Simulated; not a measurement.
# VMn3, PBE: a self-consistent calculation at fixed positions

Program: an electronic-structure code (development build), plane waves with its own PAW datasets. The cell is a known structure type with other elements put in, then strained and with its atoms displaced. It was generated, and needn't be a real material.

## Input

Lengths are in Å, energies in eV and positions fractional. Keys for the starting density, mixing and convergence are left out.

```yaml
crystal:
  lattice:
    - [3.860369, -0.004076, -0.03324]
    - [-0.004076, 3.773669, 0.075979]
    - [-0.03324, 0.075979, 3.887447]
  atoms:
    - { symbol: V, position: [0.006508, 0.994383, 0.981002] }
    - { symbol: Mn, position: [0.948897, 0.491908, 0.463557] }
    - { symbol: Mn, position: [0.485974, 0.023015, 0.45802] }
    - { symbol: Mn, position: [0.561296, 0.49825, 0.998658] }
kpoints:
  mp_grid: { grid: [5, 5, 5], shift: [0.5, 0.5, 0.5] }
magnetization:
  spin_polarized: false
scf:
  occupations: { method: fermi_dirac }
  lower_state_search: "off"
hamiltonian:
  pseudopotentials: { kind: paw }
  xc: pbe
basis:
  ecutwfc: 420
```

## Result

- Free energy: -14607.1855 eV per cell, -3651.7964 eV per atom (its zero depends on the PAW datasets)
- Energy extrapolated to zero smearing: -14607.0403 eV per cell
- Valence electrons: 58
- k-points at the start of the run: 63
- Spin: not polarised

Electrons near each atom are the smooth valence density's integral over a sphere (radii in Å: V 1.40, Mn 1.40). The spheres may overlap, only waves up to 11 Å⁻¹ are summed, and the values aren't ionic charges.

| Atom | Electrons |
|---|---|
| V 1 | 12.17 |
| Mn 2 | 14.64 |
| Mn 3 | 14.54 |
| Mn 4 | 14.66 |

Long-wave Fourier components of the smooth valence density, as its integral over the cell times exp(-iG·r), in electrons:

| h k l | d, Å | Re | Im |
|---|---|---|---|
| 0 0 1 | 3.885 | -1.48 | -4.57 |
| 1 0 0 | 3.860 | -1.83 | 6.81 |
| 0 1 0 | 3.772 | -2.25 | -2.09 |
| 1 0 -1 | 2.762 | -1.51 | -0.08 |
| 0 1 1 | 2.761 | -2.47 | 2.58 |
| 1 0 1 | 2.715 | -0.54 | 2.48 |
| 1 -1 0 | 2.700 | -2.21 | -9.22 |
| 1 1 0 | 2.695 | -2.03 | -6.60 |
| 0 1 -1 | 2.654 | -1.42 | 1.46 |
| 1 -1 -1 | 2.260 | 30.7 | -4.47 |
| 1 1 1 | 2.232 | 28.9 | 4.13 |
| 1 1 -1 | 2.198 | 29.5 | -5.23 |
| 1 -1 1 | 2.176 | 27.8 | 4.90 |
| 0 0 2 | 1.942 | 25.1 | 8.19 |

This state isn't known to be the ground state.
